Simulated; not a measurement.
# Cr4S5Se, r2SCAN: a self-consistent calculation at fixed positions

Program: an electronic-structure code (development build), plane waves with its own PAW datasets. The cell is a crystal's, with a point defect. It was generated, and needn't be a real material.

## Input

Lengths are in Å, energies in eV and positions fractional. Keys for the starting density, mixing and convergence are left out.

```yaml
crystal:
  lattice:
    - [2.925474, 5.097956, 0.006102]
    - [-2.913687, 5.091151, -0.025037]
    - [-2.888423, 1.684529, 5.454906]
  atoms:
    - { symbol: Cr, position: [0.500423, 0.987189, 0.50183] }
    - { symbol: Cr, position: [0.995915, 0.983147, 0.011192] }
    - { symbol: Cr, position: [0.355354, 0.311794, 0.991969] }
    - { symbol: Cr, position: [0.662352, 0.676596, 0.002869] }
    - { symbol: S, position: [0.592938, 0.154911, 0.757833] }
    - { symbol: S, position: [0.260805, 0.820915, 0.743337] }
    - { symbol: S, position: [0.905398, 0.503159, 0.733972] }
    - { symbol: S, position: [0.401329, 0.858353, 0.236387] }
    - { symbol: S, position: [0.760141, 0.158934, 0.26373] }
    - { symbol: Se, position: [0.086664, 0.516853, 0.246118] }
kpoints:
  mp_grid: { grid: [4, 4, 4], shift: [0.0, 0.5, 0.0] }
magnetization:
  spin_polarized: false
scf:
  occupations: { method: fermi_dirac }
  lower_state_search: "off"
hamiltonian:
  pseudopotentials: { kind: paw }
  xc: r2scan
basis:
  ecutwfc: 500
```

## Result

- Free energy: -23541.6878 eV per cell, -2354.1688 eV per atom (its zero depends on the PAW datasets)
- Energy extrapolated to zero smearing: -23541.4431 eV per cell
- Valence electrons: 102
- k-points at the start of the run: 32
- Spin: not polarised

Electrons near each atom are the smooth valence density's integral over a sphere (radii in Å: Cr 1.40, S 1.32, Se 1.40). The spheres may overlap, only waves up to 11 Å⁻¹ are summed, and the values aren't ionic charges.

| Atom | Electrons |
|---|---|
| Cr 1 | 13.72 |
| Cr 2 | 13.71 |
| Cr 3 | 13.66 |
| Cr 4 | 13.59 |
| S 5 | 5.56 |
| S 6 | 5.44 |
| S 7 | 5.40 |
| S 8 | 5.56 |
| S 9 | 5.41 |
| Se 10 | 15.36 |

Long-wave Fourier components of the smooth valence density, as its integral over the cell times exp(-iG·r), in electrons:

| h k l | d, Å | Re | Im |
|---|---|---|---|
| 0 0 1 | 5.473 | 24.1 | -9.64 |
| 1 1 0 | 4.871 | -19.3 | 6.67 |
| 1 0 0 | 4.856 | -5.34 | -3.61 |
| 0 1 1 | 4.821 | -7.96 | 7.77 |
| 0 1 0 | 4.330 | 4.87 | 3.30 |
| 1 1 1 | 4.322 | 15.8 | 8.87 |
| 1 0 -1 | 4.300 | 14.0 | 9.93 |
| 1 1 -1 | 3.202 | 3.96 | -3.34 |
| 1 0 1 | 3.202 | 3.58 | -8.40 |
| 0 1 2 | 3.171 | 21.8 | -0.41 |
| 2 1 0 | 2.939 | 26.6 | 8.66 |
| 1 2 1 | 2.933 | 22.0 | -2.42 |
| 1 -1 -1 | 2.919 | 26.2 | -10.0 |
| 0 1 -1 | 2.769 | -8.59 | -6.85 |

This state isn't known to be the ground state.
